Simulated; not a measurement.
# Er2I6, PBE: a self-consistent calculation at fixed positions

Program: an electronic-structure code (development build), plane waves with its own PAW datasets. The cell is a known structure type with other elements put in, then strained and with its atoms displaced. It was generated, and needn't be a real material.

## Input

Lengths are in Å, energies in eV and positions fractional. Keys for the starting density, mixing and convergence are left out.

```yaml
crystal:
  lattice:
    - [4.1585, 6.784008, -0.150584]
    - [3.973687, -6.67695, 0.038497]
    - [2.785379, 0.130445, -7.024101]
  atoms:
    - { symbol: Er, position: [0.166005, 0.82061, 0.966583], spin: 3.0 }
    - { symbol: Er, position: [0.820261, 0.128512, 0.005806], spin: -3.0 }
    - { symbol: I, position: [0.214573, 0.208279, 0.771056] }
    - { symbol: I, position: [0.759935, 0.773377, 0.26757] }
    - { symbol: I, position: [0.424892, 0.113441, 0.234975] }
    - { symbol: I, position: [0.91964, 0.560859, 0.768665] }
    - { symbol: I, position: [0.569116, 0.924548, 0.767189] }
    - { symbol: I, position: [0.045543, 0.405835, 0.273038] }
kpoints:
  mp_grid: { grid: [3, 3, 3], shift: [0.0, 0.5, 0.0] }
magnetization:
  spin_polarized: true
scf:
  occupations: { method: fermi_dirac, width: 0.1304 }
hamiltonian:
  pseudopotentials: { kind: paw }
  xc: pbe
basis:
  ecutwfc: 420
```

## Result

- Free energy: -69262.0251 eV per cell, -8657.7531 eV per atom (its zero depends on the PAW datasets)
- Energy extrapolated to zero smearing: -69261.8070 eV per cell
- Valence electrons: 146
- k-points at the start of the run: 14
- Spin: collinear
- Total spin moment of the cell: about -0.1 μB

Electrons near each atom are the smooth valence density's integral over a sphere (radii in Å: Er 1.40, I 1.40). The spheres may overlap, only waves up to 11 Å⁻¹ are summed, and the values aren't ionic charges. The spin moments are the program's own, from other spheres that don't overlap.

| Atom | Electrons | Spin moment, μB |
|---|---|---|
| Er 1 | 19.79 | 2.65 |
| Er 2 | 19.78 | -2.66 |
| I 3 | 15.15 | 0.00 |
| I 4 | 15.12 | -0.01 |
| I 5 | 15.05 | -0.01 |
| I 6 | 15.11 | 0.00 |
| I 7 | 15.15 | 0.00 |
| I 8 | 15.06 | 0.01 |

Long-wave Fourier components of the smooth valence density, as its integral over the cell times exp(-iG·r), in electrons:

| h k l | d, Å | Re | Im |
|---|---|---|---|
| 0 0 1 | 6.983 | 42.1 | 3.27 |
| 1 -1 0 | 6.727 | -22.1 | 0.61 |
| 1 0 0 | 6.604 | 23.0 | 3.65 |
| 0 1 0 | 6.522 | 26.2 | -1.88 |
| 1 0 1 | 5.940 | 23.5 | 1.71 |
| 0 1 1 | 5.766 | 18.5 | 4.52 |
| 1 -1 1 | 4.912 | -14.2 | -5.80 |
| 1 -1 -1 | 4.780 | -20.1 | 4.32 |
| 0 1 -1 | 4.154 | 26.1 | -1.77 |
| 1 0 -1 | 4.134 | 5.29 | -3.06 |
| 1 1 1 | 4.008 | 39.3 | 9.42 |
| 2 -1 0 | 3.877 | -36.1 | 2.09 |
| 1 -2 0 | 3.827 | -18.5 | 8.62 |
| 1 1 0 | 3.759 | -37.4 | 0.76 |

This state isn't known to be the ground state. An open f shell has many self-consistent states, and a run often ends in a higher one.
